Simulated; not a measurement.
# Sb4V2O10, r2SCAN +U: a self-consistent calculation at fixed positions

Program: an electronic-structure code (development build), plane waves with its own PAW datasets. The cell is strained, with displaced atoms. It was generated, and needn't be a real material.

## Input

Lengths are in Å, energies in eV and positions fractional. Keys for the starting density, mixing and convergence are left out.

```yaml
crystal:
  lattice:
    - [9.23807478, 2.56526402, 0.04361534]
    - [9.15085796, -2.23788248, 0.04384887]
    - [0.4780424, 0.00925177, -5.68081038]
  atoms:
    - { symbol: Sb, position: [0.87586314, 0.45066049, 0.85361699] }
    - { symbol: Sb, position: [0.54936638, 0.12605901, 0.64545822] }
    - { symbol: Sb, position: [0.11330974, 0.56601208, 0.1476972] }
    - { symbol: Sb, position: [0.43687943, 0.88910288, 0.33913772] }
    - { symbol: V, position: [0.37223568, 0.6256419, 0.74877893] }
    - { symbol: V, position: [0.62998161, 0.3653207, 0.2607866] }
    - { symbol: O, position: [0.03807928, 0.9616435, 0.75437535] }
    - { symbol: O, position: [0.94722177, 0.05029697, 0.24890146] }
    - { symbol: O, position: [0.5667474, 0.57574093, 0.97589504] }
    - { symbol: O, position: [0.42671469, 0.4292838, 0.51337128] }
    - { symbol: O, position: [0.43247475, 0.4231634, 0.02435336] }
    - { symbol: O, position: [0.57015856, 0.57116666, 0.48208329] }
    - { symbol: O, position: [0.61624838, 0.79437794, 0.65328468] }
    - { symbol: O, position: [0.20014855, 0.39733951, 0.8465207] }
    - { symbol: O, position: [0.38329553, 0.19988949, 0.35342451] }
    - { symbol: O, position: [0.79647901, 0.610908, 0.15343436] }
kpoints:
  mp_grid: { grid: [4, 4, 3], shift: [0.5, 0.5, 0.0] }
magnetization:
  spin_polarized: false
scf:
  occupations: { method: fermi_dirac }
  lower_state_search: "off"
hamiltonian:
  pseudopotentials: { kind: paw }
  xc: r2scan
  hubbard:
    projectors: all-electron-ortho-atomic
    sites: [{ species: V, l: d, u_eff: 4.68 }]
basis:
  ecutwfc: 500
```

## Result

- Free energy: -37508.9481 eV per cell, -2344.3093 eV per atom (its zero depends on the PAW datasets)
- Energy extrapolated to zero smearing: -37508.8756 eV per cell
- Valence electrons: 146
- k-points at the start of the run: 24
- Spin: not polarised

Electrons near each atom are the smooth valence density's integral over a sphere (radii in Å: Sb 1.40, V 1.40, O 0.95). The spheres may overlap, only waves up to 11 Å⁻¹ are summed, and the values aren't ionic charges.

| Atom | Electrons |
|---|---|
| Sb 1 | 13.26 |
| Sb 2 | 13.24 |
| Sb 3 | 13.11 |
| Sb 4 | 13.07 |
| V 5 | 13.38 |
| V 6 | 13.82 |
| O 7 | 5.74 |
| O 8 | 5.86 |
| O 9 | 5.72 |
| O 10 | 5.80 |
| O 11 | 5.74 |
| O 12 | 5.75 |
| O 13 | 5.74 |
| O 14 | 5.75 |
| O 15 | 5.73 |
| O 16 | 5.76 |

Eigenvalues of the Hubbard occupation matrices (for one spin):

- V 5 3d: 0.18 0.23 0.25 0.33 0.63
- V 6 3d: 0.21 0.27 0.28 0.37 0.48

Long-wave Fourier components of the smooth valence density, as its integral over the cell times exp(-iG·r), in electrons:

| h k l | d, Å | Re | Im |
|---|---|---|---|
| 1 1 0 | 9.161 | 5.95 | 0.93 |
| 0 0 1 | 5.683 | -0.10 | -0.61 |
| 1 1 1 | 5.010 | -0.65 | -0.68 |
| 1 0 0 | 4.685 | -32.7 | 0.11 |
| 1 1 -1 | 4.667 | -0.38 | -0.87 |
| 0 1 0 | 4.604 | -32.5 | -0.18 |
| 2 2 0 | 4.581 | 8.27 | 1.66 |
| 2 1 0 | 3.842 | 12.7 | 0.58 |
| 2 2 1 | 3.713 | 0.15 | 1.23 |
| 1 2 0 | 3.710 | 12.5 | -1.58 |
| 1 0 1 | 3.652 | 28.0 | 0.33 |
| 0 1 1 | 3.612 | -27.1 | 0.58 |
| 1 0 -1 | 3.579 | 24.0 | 0.24 |
| 0 1 -1 | 3.544 | -22.1 | 3.57 |

This state isn't known to be the ground state.
